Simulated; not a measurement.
# Ir2O6K2, PBE +U: a self-consistent calculation at fixed positions

Program: an electronic-structure code (development build), plane waves with its own PAW datasets. The cell is a known structure type with other elements put in, at an estimated volume. It was generated, and needn't be a real material.

## Input

Lengths are in Å, energies in eV and positions fractional. Keys for the starting density, mixing and convergence are left out.

```yaml
crystal:
  lattice:
    - [4.00985519, 0.0, 0.0]
    - [0.0, 4.00985519, 0.0]
    - [0.0, 0.0, 8.01971038]
  atoms:
    - { symbol: Ir, position: [0.0, 0.0, 0.0], spin: 4.0 }
    - { symbol: Ir, position: [0.0, 0.0, 0.5], spin: 4.0 }
    - { symbol: O, position: [0.5, 0.0, 0.0] }
    - { symbol: O, position: [0.5, 0.0, 0.5] }
    - { symbol: O, position: [0.0, 0.5, 0.0] }
    - { symbol: O, position: [0.0, 0.5, 0.5] }
    - { symbol: O, position: [0.0, 0.0, 0.25] }
    - { symbol: O, position: [0.0, 0.0, 0.75] }
    - { symbol: K, position: [0.5, 0.5, 0.25] }
    - { symbol: K, position: [0.5, 0.5, 0.75] }
kpoints:
  mp_grid: { grid: [5, 5, 3], shift: [0.0, 0.0, 0.0] }
magnetization:
  spin_polarized: true
scf:
  occupations: { method: fermi_dirac, width: 0.07 }
  lower_state_search: "off"
hamiltonian:
  pseudopotentials: { kind: paw }
  xc: pbe
  hubbard:
    projectors: all-electron-ortho-atomic
    sites: [{ species: Ir, l: d, u_eff: 1.92 }]
basis:
  ecutwfc: 420
```

## Result

- Free energy: -30341.4723 eV per cell, -3034.1472 eV per atom (its zero depends on the PAW datasets)
- Energy extrapolated to zero smearing: -30341.4480 eV per cell
- Valence electrons: 88
- k-points at the start of the run: 12
- Spin: collinear
- Total spin moment of the cell: about 4.0 μB

Electrons near each atom are the smooth valence density's integral over a sphere (radii in Å: Ir 1.40, O 0.95, K 1.40). The spheres may overlap, only waves up to 11 Å⁻¹ are summed, and the values aren't ionic charges. The spin moments are the program's own, from other spheres that don't overlap.

| Atom | Electrons | Spin moment, μB |
|---|---|---|
| Ir 1 | 16.24 | 0.78 |
| Ir 2 | 16.24 | 0.78 |
| O 3 | 5.65 | 0.28 |
| O 4 | 5.65 | 0.28 |
| O 5 | 5.65 | 0.28 |
| O 6 | 5.65 | 0.28 |
| O 7 | 5.65 | 0.30 |
| O 8 | 5.65 | 0.30 |
| K 9 | 7.92 | 0.01 |
| K 10 | 7.92 | 0.01 |

Long-wave Fourier components of the smooth valence density, as the integral over the cell of the density times exp(-iG·r), in electrons:

| h k l | d, Å | Re | Im |
|---|---|---|---|
| 0 0 2 | 4.010 | 21.8 | 0.00 |
| 0 1 0 | 4.010 | 21.7 | 0.00 |
| 1 0 0 | 4.010 | 21.7 | 0.00 |
| 0 1 2 | 2.835 | 19.3 | 0.00 |
| 0 1 -2 | 2.835 | 19.3 | 0.00 |
| 1 0 2 | 2.835 | 19.3 | 0.00 |
| 1 0 -2 | 2.835 | 19.3 | 0.00 |
| 1 1 0 | 2.835 | 19.3 | 0.00 |
| 1 -1 0 | 2.835 | 19.3 | 0.00 |
| 1 1 2 | 2.315 | -14.5 | 0.00 |
| 1 1 -2 | 2.315 | -14.5 | 0.00 |
| 1 -1 2 | 2.315 | -14.5 | 0.00 |
| 1 -1 -2 | 2.315 | -14.5 | 0.00 |
| 0 0 4 | 2.005 | 35.2 | 0.00 |

This state isn't known to be the ground state.
